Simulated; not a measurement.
# HgSe, PBE: a self-consistent calculation at fixed positions

Program: an electronic-structure code (development build), plane waves with its own PAW datasets. The cell is a known structure type with other elements put in, then strained and with its atoms displaced. It was generated, and needn't be a real material.

## Input

Lengths are in Å, energies in eV and positions fractional. Keys for the starting density, mixing and convergence are left out.

```yaml
crystal:
  lattice:
    - [-0.001742, 2.993938, 2.995304]
    - [2.986655, 0.003258, 2.990304]
    - [2.985667, 2.98795, 0.004246]
  atoms:
    - { symbol: Hg, position: [0.971956, 0.957351, 0.063944] }
    - { symbol: Se, position: [0.25306, 0.231627, 0.3273] }
kpoints:
  mp_grid: { grid: [5, 5, 5], shift: [0.5, 0.5, 0.5] }
magnetization:
  spin_polarized: false
scf:
  occupations: { method: fermi_dirac }
  lower_state_search: "off"
hamiltonian:
  pseudopotentials: { kind: paw }
  xc: pbe
basis:
  ecutwfc: 420
```

## Result

- Free energy: -19282.6698 eV per cell, -9641.3349 eV per atom (its zero depends on the PAW datasets)
- Energy extrapolated to zero smearing: -19282.6680 eV per cell
- Valence electrons: 36
- k-points at the start of the run: 63
- Spin: not polarised

Electrons near each atom are the smooth valence density's integral over a sphere (radii in Å: Hg 1.40, Se 1.40). The spheres may overlap, only waves up to 11 Å⁻¹ are summed, and the values aren't ionic charges.

| Atom | Electrons |
|---|---|
| Hg 1 | 18.71 |
| Se 2 | 15.20 |

Long-wave Fourier components of the smooth valence density, as its integral over the cell times exp(-iG·r), in electrons:

| h k l | d, Å | Re | Im |
|---|---|---|---|
| 1 0 0 | 3.456 | 13.4 | -9.40 |
| 1 1 1 | 3.454 | 18.3 | 11.5 |
| 0 1 0 | 3.449 | 14.7 | -8.08 |
| 0 0 1 | 3.447 | 7.21 | -15.9 |
| 1 1 0 | 2.991 | 0.43 | 4.31 |
| 1 0 1 | 2.989 | 2.63 | 2.47 |
| 0 1 1 | 2.987 | 2.22 | 2.27 |
| 2 1 1 | 2.118 | 15.8 | -1.38 |
| 1 -1 0 | 2.114 | 16.6 | -1.87 |
| 1 0 -1 | 2.114 | 14.4 | 8.32 |
| 1 2 1 | 2.113 | 15.9 | 0.40 |
| 1 1 2 | 2.112 | 13.2 | -9.22 |
| 0 1 -1 | 2.111 | 13.4 | 9.88 |
| 2 1 0 | 1.805 | 4.72 | 10.7 |

This state isn't known to be the ground state.
